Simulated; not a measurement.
# Mg2V4, a composed functional: a self-consistent calculation at fixed positions

Program: an electronic-structure code (development build), plane waves with its own PAW datasets. The cell is a known structure type with other elements put in, at an estimated volume. It was generated, and needn't be a real material.

## Input

Lengths are in Å, energies in eV and positions fractional. Keys for the starting density, mixing and convergence are left out.

```yaml
crystal:
  lattice:
    - [5.20206067, 0.0, 0.0]
    - [0.0, 5.20206067, 0.0]
    - [0.0, 0.0, 3.44443465]
  atoms:
    - { symbol: Mg, position: [0.0, 0.0, 0.0] }
    - { symbol: Mg, position: [0.5, 0.5, 0.5] }
    - { symbol: V, position: [0.3051, 0.3051, 0.0] }
    - { symbol: V, position: [0.1949, 0.8051, 0.5] }
    - { symbol: V, position: [0.6949, 0.6949, 0.0] }
    - { symbol: V, position: [0.8051, 0.1949, 0.5] }
kpoints:
  mp_grid: { grid: [4, 4, 5], shift: [0.5, 0.5, 0.0] }
magnetization:
  spin_polarized: false
scf:
  occupations: { method: cold, width: 0.0376 }
  lower_state_search: "off"
hamiltonian:
  pseudopotentials: { kind: paw }
  xc: { exchange: r2scan, correlation: pbe }
basis:
  ecutwfc: 500
```

## Result

- Free energy: -15504.4258 eV per cell, -2584.0710 eV per atom (its zero depends on the PAW datasets)
- Energy extrapolated to zero smearing: -15504.4264 eV per cell
- Valence electrons: 72
- k-points at the start of the run: 9
- Spin: not polarised

Electrons near each atom are the smooth valence density's integral over a sphere (radii in Å: Mg 1.40, V 1.40). The spheres may overlap, only waves up to 11 Å⁻¹ are summed, and the values aren't ionic charges.

| Atom | Electrons |
|---|---|
| Mg 1 | 10.39 |
| Mg 2 | 10.39 |
| V 3 | 12.12 |
| V 4 | 12.12 |
| V 5 | 12.12 |
| V 6 | 12.12 |

Long-wave Fourier components of the smooth valence density, as its integral over the cell times exp(-iG·r), in electrons:

| h k l | d, Å | Re | Im |
|---|---|---|---|
| 1 1 0 | 3.678 | 20.0 | 0.00 |
| 1 -1 0 | 3.678 | 20.0 | 0.00 |
| 0 1 1 | 2.872 | 2.96 | 0.00 |
| 0 1 -1 | 2.872 | 2.96 | 0.00 |
| 1 0 1 | 2.872 | 2.96 | 0.00 |
| 1 0 -1 | 2.872 | 2.96 | 0.00 |
| 0 2 0 | 2.601 | -9.39 | 0.00 |
| 2 0 0 | 2.601 | -9.39 | 0.00 |
| 1 1 1 | 2.514 | -25.2 | 0.00 |
| 1 1 -1 | 2.514 | -25.2 | 0.00 |
| 1 -1 1 | 2.514 | 25.2 | 0.00 |
| 1 -1 -1 | 2.514 | 25.2 | 0.00 |
| 1 2 0 | 2.326 | 15.8 | 0.00 |
| 1 -2 0 | 2.326 | -15.8 | 0.00 |

This state isn't known to be the ground state.
